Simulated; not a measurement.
# Au6Br2Zn8Ir4, r2SCAN: a self-consistent calculation at fixed positions

Program: an electronic-structure code (development build), plane waves with its own PAW datasets. The cell is a stack of two films. It was generated, and needn't be a real material.

## Input

Lengths are in Å, energies in eV and positions fractional. Keys for the starting density, mixing and convergence are left out.

```yaml
crystal:
  lattice:
    - [4.454692, 0.024531, 0.154202]
    - [2.24859, 3.95325, 0.027754]
    - [0.792465, -0.292831, 22.059034]
  atoms:
    - { symbol: Au, position: [0.623979, 0.746612, 0.056515], spin: 0.0 }
    - { symbol: Au, position: [0.303288, 0.419861, 0.205887], spin: 0.0 }
    - { symbol: Br, position: [0.302208, 0.421266, 0.092795], spin: 0.0 }
    - { symbol: Br, position: [0.984629, 0.072656, 0.243974], spin: 0.0 }
    - { symbol: Au, position: [0.762236, 0.955805, 0.459484], spin: 0.0 }
    - { symbol: Au, position: [0.414039, 0.617075, 0.625815], spin: 0.0 }
    - { symbol: Au, position: [0.09118, 0.272468, 0.792553], spin: 0.0 }
    - { symbol: Au, position: [0.740919, 0.951465, 0.962635], spin: 0.0 }
    - { symbol: Zn, position: [0.091988, 0.274036, 0.416848], spin: 0.0 }
    - { symbol: Zn, position: [0.740324, 0.93186, 0.582571], spin: 0.0 }
    - { symbol: Zn, position: [0.398049, 0.629285, 0.754106], spin: 0.0 }
    - { symbol: Zn, position: [0.064585, 0.277698, 0.91926], spin: 0.0 }
    - { symbol: Zn, position: [0.742608, 0.970524, 0.328603], spin: 0.0 }
    - { symbol: Zn, position: [0.410202, 0.613931, 0.499592], spin: 0.0 }
    - { symbol: Zn, position: [0.083259, 0.26998, 0.666745], spin: 0.0 }
    - { symbol: Zn, position: [0.743444, 0.952575, 0.838297], spin: 0.0 }
    - { symbol: Ir, position: [0.404249, 0.61082, 0.376546], spin: 1.0 }
    - { symbol: Ir, position: [0.072545, 0.29254, 0.5436], spin: 1.0 }
    - { symbol: Ir, position: [0.748013, 0.955634, 0.708179], spin: 1.0 }
    - { symbol: Ir, position: [0.421417, 0.620576, 0.877622], spin: 1.0 }
kpoints:
  mp_grid: { grid: [5, 5, 1], shift: [0.0, 0.5, 0.0] }
magnetization:
  spin_polarized: true
scf:
  occupations: { method: fermi_dirac }
hamiltonian:
  pseudopotentials: { kind: paw }
  xc: r2scan
basis:
  ecutwfc: 500
```

## Result

- Free energy: -158964.3072 eV per cell, -7948.2154 eV per atom (its zero depends on the PAW datasets)
- Energy extrapolated to zero smearing: -158964.1976 eV per cell
- Valence electrons: 292
- k-points at the start of the run: 13
- Spin: collinear, with every site's spin moment under 0.01 μB

Electrons near each atom are the smooth valence density's integral over a sphere (radii in Å: Au 1.40, Br 1.40, Zn 1.40, Ir 1.40). The spheres may overlap, only waves up to 11 Å⁻¹ are summed, and the values aren't ionic charges.

| Atom | Electrons |
|---|---|
| Au 1 | 17.88 |
| Au 2 | 17.77 |
| Br 3 | 6.14 |
| Br 4 | 6.20 |
| Au 5 | 17.82 |
| Au 6 | 17.82 |
| Au 7 | 17.82 |
| Au 8 | 17.90 |
| Zn 9 | 11.23 |
| Zn 10 | 11.31 |
| Zn 11 | 11.26 |
| Zn 12 | 11.16 |
| Zn 13 | 11.23 |
| Zn 14 | 11.29 |
| Zn 15 | 11.29 |
| Zn 16 | 11.26 |
| Ir 17 | 15.77 |
| Ir 18 | 15.81 |
| Ir 19 | 15.76 |
| Ir 20 | 15.77 |

Long-wave Fourier components of the smooth valence density, as its integral over the cell times exp(-iG·r), in electrons:

| h k l | d, Å | Re | Im |
|---|---|---|---|
| 0 0 1 | 22.013 | -27.0 | 44.1 |
| 0 0 2 | 11.006 | 11.9 | 16.7 |
| 0 0 3 | 7.338 | -5.29 | -1.66 |
| 0 0 4 | 5.503 | -3.81 | 9.14 |
| 0 0 5 | 4.403 | 11.5 | -8.81 |
| 0 1 0 | 3.940 | 1.25 | 8.55 |
| 0 1 -1 | 3.896 | 0.83 | -1.19 |
| 1 1 0 | 3.893 | -7.97 | 18.9 |
| 1 1 1 | 3.866 | 2.60 | -3.41 |
| 0 1 1 | 3.861 | 1.10 | 14.3 |
| 1 0 0 | 3.852 | -14.0 | 4.48 |
| 1 0 1 | 3.843 | -12.8 | 18.1 |
| 1 1 -1 | 3.801 | -38.2 | -1.05 |
| 1 0 -1 | 3.747 | -2.97 | 0.35 |

This state isn't known to be the ground state.
